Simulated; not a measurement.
# AgAlSe2, r2SCAN: a self-consistent calculation at fixed positions

Program: an electronic-structure code (development build), plane waves with its own PAW datasets. The cell is a known structure type with other elements put in, at an estimated volume. It was generated, and needn't be a real material.

## Input

Lengths are in Å, energies in eV and positions fractional. Keys for the starting density, mixing and convergence are left out.

```yaml
crystal:
  lattice:
    - [1.146953, -3.693777, 0.0]
    - [0.0, 2.024951, -3.295312]
    - [5.374481, 3.693777, 0.0]
  atoms:
    - { symbol: Ag, position: [0.0, 0.0, 0.0] }
    - { symbol: Al, position: [0.5, 0.5, 0.5] }
    - { symbol: Se, position: [0.26, 0.74, 0.78] }
    - { symbol: Se, position: [0.74, 0.26, 0.22] }
kpoints:
  mp_grid: { grid: [6, 6, 3], shift: [0.0, 0.0, 0.5] }
magnetization:
  spin_polarized: false
scf:
  occupations: { method: fermi_dirac }
  lower_state_search: "off"
hamiltonian:
  pseudopotentials: { kind: paw }
  xc: r2scan
basis:
  ecutwfc: 500
```

## Result

- Free energy: -19101.6779 eV per cell, -4775.4195 eV per atom (its zero depends on the PAW datasets)
- Energy extrapolated to zero smearing: -19101.6531 eV per cell
- Valence electrons: 54
- k-points at the start of the run: 34
- Spin: not polarised

Electrons near each atom are the smooth valence density's integral over a sphere (radii in Å: Ag 1.40, Al 1.40, Se 1.40). The spheres may overlap, only waves up to 11 Å⁻¹ are summed, and the values aren't ionic charges.

| Atom | Electrons |
|---|---|
| Ag 1 | 18.26 |
| Al 2 | 1.64 |
| Se 3 | 15.13 |
| Se 4 | 15.13 |

Long-wave Fourier components of the smooth valence density, as the integral over the cell of the density times exp(-iG·r), in electrons:

| h k l | d, Å | Re | Im |
|---|---|---|---|
| 0 0 1 | 6.127 | 20.5 | 0.00 |
| 1 0 0 | 3.295 | 11.4 | 0.00 |
| 0 1 0 | 3.295 | 11.4 | 0.00 |
| 1 -1 -1 | 3.295 | 11.4 | 0.00 |
| 1 0 -1 | 3.147 | -8.76 | 0.00 |
| 0 1 1 | 3.147 | -8.76 | 0.00 |
| 1 -1 0 | 3.147 | -8.76 | 0.00 |
| 0 0 2 | 3.064 | -7.33 | 0.00 |
| 0 1 -1 | 2.707 | 31.5 | 0.00 |
| 1 0 1 | 2.707 | 31.5 | 0.00 |
| 1 -1 -2 | 2.707 | 31.5 | 0.00 |
| 0 1 2 | 2.476 | 4.91 | 0.00 |
| 1 0 -2 | 2.476 | 4.91 | 0.00 |
| 1 -1 1 | 2.476 | 4.92 | 0.00 |

This state isn't known to be the ground state.
